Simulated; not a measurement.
# Ca12N4P4, PBE: a self-consistent calculation at fixed positions

Program: an electronic-structure code (development build), plane waves with its own PAW datasets. The cell is a slab in vacuum. It was generated, and needn't be a real material.

## Input

Lengths are in Å, energies in eV and positions fractional. Keys for the starting density, mixing and convergence are left out.

```yaml
crystal:
  lattice:
    - [4.627576, 0.0, 0.0]
    - [0.159288, 4.771362, 0.0]
    - [0.0, 0.0, 26.487937]
  atoms:
    - { symbol: Ca, position: [0.988414, 0.518685, 0.133155] }
    - { symbol: Ca, position: [0.988577, 0.53132, 0.303466] }
    - { symbol: Ca, position: [0.992609, 0.510909, 0.47826] }
    - { symbol: Ca, position: [0.014779, 0.52789, 0.653632] }
    - { symbol: Ca, position: [0.491472, 0.021955, 0.12761] }
    - { symbol: Ca, position: [0.497291, 0.98589, 0.30599] }
    - { symbol: Ca, position: [0.492528, 0.029702, 0.483534] }
    - { symbol: Ca, position: [0.48396, 0.023044, 0.65327] }
    - { symbol: Ca, position: [0.507261, 0.493084, 0.04437] }
    - { symbol: Ca, position: [0.509705, 0.48824, 0.219906] }
    - { symbol: Ca, position: [0.512836, 0.499471, 0.39086] }
    - { symbol: Ca, position: [0.515821, 0.512015, 0.573667] }
    - { symbol: "N", position: [0.48644, 0.511498, 0.128367] }
    - { symbol: "N", position: [0.482674, 0.498725, 0.306495] }
    - { symbol: "N", position: [0.509011, 0.506827, 0.483609] }
    - { symbol: "N", position: [0.504266, 0.524534, 0.651817] }
    - { symbol: P, position: [0.021191, 0.997113, 0.041182] }
    - { symbol: P, position: [0.987978, 0.025596, 0.220428] }
    - { symbol: P, position: [0.012133, 0.010398, 0.390628] }
    - { symbol: P, position: [0.980983, 0.037265, 0.56668] }
kpoints:
  mp_grid: { grid: [4, 4, 1], shift: [0.0, 0.5, 0.0] }
magnetization:
  spin_polarized: false
scf:
  occupations: { method: fermi_dirac }
  lower_state_search: "off"
hamiltonian:
  pseudopotentials: { kind: paw }
  xc: pbe
basis:
  ecutwfc: 420
```

## Result

- Free energy: -26377.8946 eV per cell, -1318.8947 eV per atom (its zero depends on the PAW datasets)
- Energy extrapolated to zero smearing: -26377.8119 eV per cell
- Valence electrons: 160
- k-points at the start of the run: 8
- Spin: not polarised

Electrons near each atom are the smooth valence density's integral over a sphere (radii in Å: Ca 1.40, N 1.02, P 1.39). The spheres may overlap, only waves up to 11 Å⁻¹ are summed, and the values aren't ionic charges.

| Atom | Electrons |
|---|---|
| Ca 1 | 8.63 |
| Ca 2 | 8.65 |
| Ca 3 | 8.64 |
| Ca 4 | 8.63 |
| Ca 5 | 8.58 |
| Ca 6 | 8.60 |
| Ca 7 | 8.59 |
| Ca 8 | 8.56 |
| Ca 9 | 8.50 |
| Ca 10 | 8.62 |
| Ca 11 | 8.63 |
| Ca 12 | 8.81 |
| N 13 | 4.86 |
| N 14 | 4.88 |
| N 15 | 4.83 |
| N 16 | 4.84 |
| P 17 | 4.17 |
| P 18 | 4.32 |
| P 19 | 4.31 |
| P 20 | 4.32 |

Long-wave Fourier components of the smooth valence density, as its integral over the cell times exp(-iG·r), in electrons:

| h k l | d, Å | Re | Im |
|---|---|---|---|
| 0 0 1 | 26.488 | -38.0 | -45.5 |
| 0 0 2 | 13.244 | 5.91 | -35.6 |
| 0 0 3 | 8.829 | 8.19 | -2.19 |
| 0 0 4 | 6.622 | -14.3 | -4.99 |
| 0 0 5 | 5.298 | -21.1 | -17.8 |
| 0 1 0 | 4.771 | -34.6 | 0.63 |
| 0 1 1 | 4.696 | 8.09 | 9.90 |
| 0 1 -1 | 4.696 | 8.03 | -10.9 |
| 1 0 0 | 4.625 | -34.3 | 0.70 |
| 1 0 1 | 4.556 | 9.04 | 8.50 |
| 1 0 -1 | 4.556 | 6.57 | -10.4 |
| 0 1 2 | 4.489 | -1.74 | 5.80 |
| 0 1 -2 | 4.489 | -0.57 | -9.97 |
| 0 0 6 | 4.415 | 23.2 | 23.7 |

This state isn't known to be the ground state.
